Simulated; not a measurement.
# Y3Ag3Mg3, a composed functional: a self-consistent calculation at fixed positions

Program: an electronic-structure code (development build), plane waves with its own PAW datasets. The cell is strained, with displaced atoms. It was generated, and needn't be a real material.

## Input

Lengths are in Å, energies in eV and positions fractional. Keys for the starting density, mixing and convergence are left out.

```yaml
crystal:
  lattice:
    - [3.558789, 6.519789, 0.019768]
    - [-3.673471, 6.586, -0.11601]
    - [0.073339, -0.030013, 4.050754]
  atoms:
    - { symbol: "Y", position: [0.597774, 0.405094, 0.544058] }
    - { symbol: "Y", position: [0.416346, 0.990388, 0.432061] }
    - { symbol: "Y", position: [0.016602, 0.568659, 0.496753] }
    - { symbol: Ag, position: [0.384824, 0.32406, 0.935708] }
    - { symbol: Ag, position: [0.712983, 0.653518, 0.982803] }
    - { symbol: Ag, position: [0.954625, 0.008433, 0.517742] }
    - { symbol: Mg, position: [0.262513, 0.729023, 0.018552] }
    - { symbol: Mg, position: [0.730021, 0.014849, 0.102542] }
    - { symbol: Mg, position: [0.016965, 0.273079, 0.026316] }
kpoints:
  mp_grid: { grid: [3, 3, 5], shift: [0.5, 0.5, 0.5] }
magnetization:
  spin_polarized: false
scf:
  occupations: { method: gaussian, width: 0.1948 }
  lower_state_search: "off"
hamiltonian:
  pseudopotentials: { kind: paw }
  xc: { exchange: { slater: 0.21, b88: 0.79 }, correlation: lda }
basis:
  ecutwfc: 420
```

## Result

- Free energy: -40266.7428 eV per cell, -4474.0825 eV per atom (its zero depends on the PAW datasets)
- Energy extrapolated to zero smearing: -40266.6714 eV per cell
- Valence electrons: 120
- k-points at the start of the run: 23
- Spin: not polarised

Electrons near each atom are the smooth valence density's integral over a sphere (radii in Å: Y 1.40, Ag 1.40, Mg 1.40). The spheres may overlap, only waves up to 11 Å⁻¹ are summed, and the values aren't ionic charges.

| Atom | Electrons |
|---|---|
| Y 1 | 9.05 |
| Y 2 | 8.91 |
| Y 3 | 8.96 |
| Ag 4 | 18.41 |
| Ag 5 | 18.35 |
| Ag 6 | 18.29 |
| Mg 7 | 9.05 |
| Mg 8 | 9.36 |
| Mg 9 | 9.13 |

Long-wave Fourier components of the smooth valence density, as its integral over the cell times exp(-iG·r), in electrons:

| h k l | d, Å | Re | Im |
|---|---|---|---|
| 1 1 0 | 6.552 | 1.04 | 8.07 |
| 0 1 0 | 6.376 | -0.52 | -3.75 |
| 1 0 0 | 6.282 | 0.60 | 8.94 |
| 0 0 1 | 4.048 | 16.0 | 0.99 |
| 1 2 0 | 3.768 | 27.8 | 3.35 |
| 2 1 0 | 3.710 | 18.9 | -10.6 |
| 1 -1 0 | 3.614 | 20.9 | 0.26 |
| 0 1 -1 | 3.480 | -22.7 | 10.5 |
| 1 1 -1 | 3.466 | -14.1 | -4.41 |
| 1 0 1 | 3.442 | -13.4 | -4.05 |
| 1 1 1 | 3.422 | -18.8 | 0.70 |
| 1 0 -1 | 3.365 | -19.2 | 1.71 |
| 0 1 1 | 3.358 | -14.3 | -9.04 |
| 2 2 0 | 3.276 | 3.16 | 16.7 |

This state isn't known to be the ground state.
